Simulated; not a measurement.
# Co4As4, PBE0: a self-consistent calculation at fixed positions

Program: an electronic-structure code (development build), plane waves with its own PAW datasets. The cell matches entry 9007663 of the Crystallography Open Database, at 1.018 times its volume per atom.

## Input

Lengths are in Å, energies in eV and positions fractional. Keys for the starting density, mixing and convergence are left out.

```yaml
crystal:
  lattice:
    - [5.316978, 0.0, 0.0]
    - [0.0, 5.902221, 0.0]
    - [0.0, 0.0, 3.508942]
  atoms:
    - { symbol: Co, position: [0.002, 0.2003, 0.25] }
    - { symbol: Co, position: [0.998, 0.7997, 0.75] }
    - { symbol: Co, position: [0.498, 0.7003, 0.75] }
    - { symbol: Co, position: [0.502, 0.2997, 0.25] }
    - { symbol: As, position: [0.1996, 0.5867, 0.2506] }
    - { symbol: As, position: [0.8004, 0.4133, 0.7506] }
    - { symbol: As, position: [0.3004, 0.0867, 0.7506] }
    - { symbol: As, position: [0.6996, 0.9133, 0.2506] }
kpoints:
  mp_grid: { grid: [2, 2, 4], shift: [0, 0, 0] }
magnetization:
  spin_polarized: false
scf:
  occupations: { method: cold, width: 0.0916 }
hamiltonian:
  pseudopotentials: { kind: paw }
  xc: pbe0
basis:
  ecutwfc: 420
```

## Result

The hybrid ran on the mesh above. Its free energy and density were then corrected to a 4×3×5 mesh, by adding the change that a PBE run showed between the two meshes.

- Free energy: -39926.0808 eV per cell, -4990.7601 eV per atom (its zero depends on the PAW datasets)
- Valence electrons: 128
- k-points at the start of the run: 12
- Spin: not polarised

Electrons near each atom are the smooth valence density's integral over a sphere (radii in Å: Co 1.39, As 1.40). The spheres may overlap, only waves up to 11 Å⁻¹ are summed, and the values aren't ionic charges.

| Atom | Electrons |
|---|---|
| Co 1 | 17.10 |
| Co 2 | 17.10 |
| Co 3 | 17.10 |
| Co 4 | 17.10 |
| As 5 | 14.31 |
| As 6 | 14.31 |
| As 7 | 14.31 |
| As 8 | 14.31 |

Long-wave Fourier components of the smooth valence density, as the integral over the cell of the density times exp(-iG·r), in electrons:

| h k l | d, Å | Re | Im |
|---|---|---|---|
| 1 1 0 | 3.950 | 5.06 | 0.00 |
| 1 -1 0 | 3.950 | 5.06 | 0.00 |
| 0 1 1 | 3.016 | -27.6 | -0.08 |
| 0 1 -1 | 3.016 | 27.6 | -0.08 |
| 0 2 0 | 2.951 | -22.5 | 0.00 |
| 2 0 0 | 2.659 | 17.7 | 0.00 |
| 1 1 1 | 2.623 | 29.4 | -0.11 |
| 1 1 -1 | 2.623 | -29.4 | -0.11 |
| 1 -1 1 | 2.623 | 29.4 | -0.11 |
| 1 -1 -1 | 2.623 | -29.4 | -0.11 |
| 1 2 0 | 2.580 | -30.5 | 0.00 |
| 1 -2 0 | 2.580 | 30.5 | 0.00 |
| 2 1 0 | 2.424 | 9.52 | 0.00 |
| 2 -1 0 | 2.424 | -9.52 | 0.00 |

This state isn't known to be the ground state. Spin polarisation was switched off, and a magnetic state may lie much lower.
